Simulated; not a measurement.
# B2Ag, PBEsol: a self-consistent calculation at fixed positions

Program: an electronic-structure code (development build), plane waves with its own PAW datasets. The cell is strained, with displaced atoms. It was generated, and needn't be a real material.

## Input

Lengths are in Å, energies in eV and positions fractional. Keys for the starting density, mixing and convergence are left out.

```yaml
crystal:
  lattice:
    - [3.00187, -0.000955, 0.054015]
    - [-1.501763, 2.615906, 0.037559]
    - [0.058336, 0.080519, 3.323168]
  atoms:
    - { symbol: B, position: [0.334418, 0.621494, 0.503401] }
    - { symbol: B, position: [0.724246, 0.395669, 0.509061] }
    - { symbol: Ag, position: [0.970924, 0.029304, 0.946462] }
kpoints:
  mp_grid: { grid: [7, 7, 5], shift: [0.0, 0.5, 0.5] }
magnetization:
  spin_polarized: false
scf:
  occupations: { method: gaussian, width: 0.2437 }
  lower_state_search: "off"
hamiltonian:
  pseudopotentials: { kind: paw }
  xc: pbesol
basis:
  ecutwfc: 420
```

## Result

- Free energy: -7824.7581 eV per cell, -2608.2527 eV per atom (its zero depends on the PAW datasets)
- Energy extrapolated to zero smearing: -7824.7474 eV per cell
- Valence electrons: 25
- k-points at the start of the run: 123
- Spin: not polarised

Electrons near each atom are the smooth valence density's integral over a sphere (radii in Å: B 1.15, Ag 1.40). The spheres may overlap, only waves up to 11 Å⁻¹ are summed, and the values aren't ionic charges.

| Atom | Electrons |
|---|---|
| B 1 | 3.55 |
| B 2 | 3.53 |
| Ag 3 | 18.68 |

Long-wave Fourier components of the smooth valence density, as its integral over the cell times exp(-iG·r), in electrons:

| h k l | d, Å | Re | Im |
|---|---|---|---|
| 0 0 1 | 3.319 | 9.37 | 4.56 |
| 0 1 0 | 2.613 | 9.29 | -1.97 |
| 1 -1 0 | 2.604 | 9.72 | 4.13 |
| 1 0 0 | 2.600 | 10.3 | 2.16 |
| 1 0 1 | 2.104 | 8.09 | 4.37 |
| 0 1 1 | 2.104 | 9.91 | 1.26 |
| 1 -1 1 | 2.055 | 6.97 | 5.56 |
| 1 -1 -1 | 2.042 | 8.93 | 0.23 |
| 0 1 -1 | 2.006 | 8.17 | -4.21 |
| 1 0 -1 | 1.994 | 8.53 | -1.32 |
| 0 0 2 | 1.659 | 5.41 | 3.80 |
| 1 -2 0 | 1.508 | 4.38 | 2.66 |
| 1 1 0 | 1.505 | 5.11 | -0.01 |
| 2 -1 0 | 1.500 | 4.11 | 2.68 |

This state isn't known to be the ground state.
